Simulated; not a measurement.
# In2Sc2F8, r2SCAN: a self-consistent calculation at fixed positions

Program: an electronic-structure code (development build), plane waves with its own PAW datasets. The cell is a known structure type with other elements put in, then strained and with its atoms displaced. It was generated, and needn't be a real material.

## Input

Lengths are in Å, energies in eV and positions fractional. Keys for the starting density, mixing and convergence are left out.

```yaml
crystal:
  lattice:
    - [5.425564, 0.167464, -0.039799]
    - [0.187873, 6.143652, -0.189765]
    - [-0.137984, -0.16208, 5.029965]
  atoms:
    - { symbol: In, position: [0.241226, 0.321666, 0.544852] }
    - { symbol: In, position: [0.745528, 0.678862, 0.513984] }
    - { symbol: Sc, position: [0.211769, 0.830234, 0.975958] }
    - { symbol: Sc, position: [0.754099, 0.168319, 0.993808] }
    - { symbol: F, position: [0.908887, 0.376229, 0.251796] }
    - { symbol: F, position: [0.578748, 0.382311, 0.759454] }
    - { symbol: F, position: [0.079346, 0.617777, 0.754047] }
    - { symbol: F, position: [0.399496, 0.636242, 0.243559] }
    - { symbol: F, position: [0.416275, 0.090084, 0.210493] }
    - { symbol: F, position: [0.055319, 0.085097, 0.799027] }
    - { symbol: F, position: [0.566049, 0.903959, 0.768505] }
    - { symbol: F, position: [0.944897, 0.904483, 0.196213] }
kpoints:
  mp_grid: { grid: [4, 3, 4], shift: [0.5, 0.5, 0.5] }
magnetization:
  spin_polarized: false
scf:
  occupations: { method: gaussian, width: 0.1357 }
  lower_state_search: "off"
hamiltonian:
  pseudopotentials: { kind: paw }
  xc: r2scan
basis:
  ecutwfc: 500
```

## Result

- Free energy: -21995.0279 eV per cell, -1832.9190 eV per atom (its zero depends on the PAW datasets)
- Energy extrapolated to zero smearing: -21995.0278 eV per cell
- Valence electrons: 104
- k-points at the start of the run: 24
- Spin: not polarised

Electrons near each atom are the smooth valence density's integral over a sphere (radii in Å: In 1.40, Sc 1.40, F 0.96). The spheres may overlap, only waves up to 11 Å⁻¹ are summed, and the values aren't ionic charges.

| Atom | Electrons |
|---|---|
| In 1 | 11.56 |
| In 2 | 11.61 |
| Sc 3 | 10.43 |
| Sc 4 | 9.94 |
| F 5 | 6.77 |
| F 6 | 6.78 |
| F 7 | 6.85 |
| F 8 | 6.74 |
| F 9 | 6.74 |
| F 10 | 6.83 |
| F 11 | 6.79 |
| F 12 | 6.80 |

Long-wave Fourier components of the smooth valence density, as its integral over the cell times exp(-iG·r), in electrons:

| h k l | d, Å | Re | Im |
|---|---|---|---|
| 0 1 0 | 6.126 | 2.64 | 1.01 |
| 1 0 0 | 5.415 | 3.37 | -0.78 |
| 0 0 1 | 5.022 | 3.71 | 5.36 |
| 1 1 0 | 4.183 | 0.95 | 0.12 |
| 0 1 -1 | 4.007 | 19.0 | 0.71 |
| 1 -1 0 | 3.943 | 1.07 | -1.07 |
| 0 1 1 | 3.771 | 20.0 | -1.53 |
| 1 0 -1 | 3.742 | 2.20 | -0.38 |
| 1 0 1 | 3.625 | 3.48 | -0.76 |
| 1 1 -1 | 3.325 | 32.0 | 4.41 |
| 1 -1 1 | 3.126 | -20.1 | 0.35 |
| 1 1 1 | 3.113 | 22.2 | 0.54 |
| 1 -1 -1 | 3.076 | -22.4 | -5.13 |
| 0 2 0 | 3.063 | -6.99 | 0.49 |

This state isn't known to be the ground state.
